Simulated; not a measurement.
# Mg3Tl3Ce2, PBE: a self-consistent calculation at fixed positions

Program: an electronic-structure code (development build), plane waves with its own PAW datasets. The cell is a crystal's, with a point defect. It was generated, and needn't be a real material.

## Input

Lengths are in Å, energies in eV and positions fractional. Keys for the starting density, mixing and convergence are left out.

```yaml
crystal:
  lattice:
    - [3.975637, 6.855354, -0.046775]
    - [-3.972971, 6.853814, 0.007101]
    - [-0.032972, -0.014019, 4.867333]
  atoms:
    - { symbol: Mg, position: [0.790491, 0.242488, 0.528293] }
    - { symbol: Mg, position: [0.249378, 0.999081, 0.453912] }
    - { symbol: Mg, position: [0.009692, 0.786667, 0.451738] }
    - { symbol: Tl, position: [0.002506, 0.000964, 0.996962] }
    - { symbol: Tl, position: [0.661575, 0.68248, 0.522355] }
    - { symbol: Tl, position: [0.35091, 0.337792, 0.498386] }
    - { symbol: Ce, position: [0.420468, 0.580656, 0.961913], spin: 4.0 }
    - { symbol: Ce, position: [0.999771, 0.424296, 0.010878], spin: 4.0 }
kpoints:
  mp_grid: { grid: [3, 3, 4], shift: [0.0, 0.5, 0.5] }
magnetization:
  spin_polarized: true
scf:
  occupations: { method: fermi_dirac }
  lower_state_search: "off"
hamiltonian:
  pseudopotentials: { kind: paw }
  xc: pbe
basis:
  ecutwfc: 420
```

## Result

- Free energy: -53254.9219 eV per cell, -6656.8652 eV per atom (its zero depends on the PAW datasets)
- Valence electrons: 93
- Spin: collinear
- Total spin moment of the cell: about 2.7 μB

Electrons near each atom are the smooth valence density's integral over a sphere (radii in Å: Mg 1.40, Tl 1.40, Ce 1.40). The spheres may overlap, only waves up to 11 Å⁻¹ are summed, and the values aren't ionic charges. The spin moments are the program's own, from other spheres that don't overlap.

| Atom | Electrons | Spin moment, μB |
|---|---|---|
| Mg 1 | 8.86 | 0.00 |
| Mg 2 | 8.83 | 0.00 |
| Mg 3 | 8.86 | 0.00 |
| Tl 4 | 11.41 | 0.00 |
| Tl 5 | 11.33 | 0.03 |
| Tl 6 | 11.33 | 0.05 |
| Ce 7 | 9.27 | 1.03 |
| Ce 8 | 9.25 | 1.09 |

Long-wave Fourier components of the smooth valence density, as its integral over the cell times exp(-iG·r), in electrons:

| h k l | d, Å | Re | Im |
|---|---|---|---|
| 1 0 0 | 6.877 | 11.2 | -5.14 |
| 0 1 0 | 6.875 | -4.70 | 0.69 |
| 1 1 0 | 6.854 | 13.5 | -5.92 |
| 0 0 1 | 4.867 | -18.6 | -0.57 |
| 1 0 -1 | 4.000 | 14.4 | 1.37 |
| 0 1 1 | 3.989 | -2.36 | -4.07 |
| 1 1 -1 | 3.979 | 6.54 | -4.35 |
| 1 -1 0 | 3.974 | 17.9 | -4.31 |
| 2 1 0 | 3.962 | 13.1 | 5.28 |
| 1 2 0 | 3.961 | 16.3 | -6.25 |
| 1 1 1 | 3.958 | 8.95 | 0.02 |
| 0 1 -1 | 3.956 | -5.41 | 4.00 |
| 1 0 1 | 3.946 | 5.91 | -7.23 |
| 2 0 0 | 3.438 | 4.08 | 7.52 |

This state isn't known to be the ground state. An open f shell has many self-consistent states, and a run often ends in a higher one.
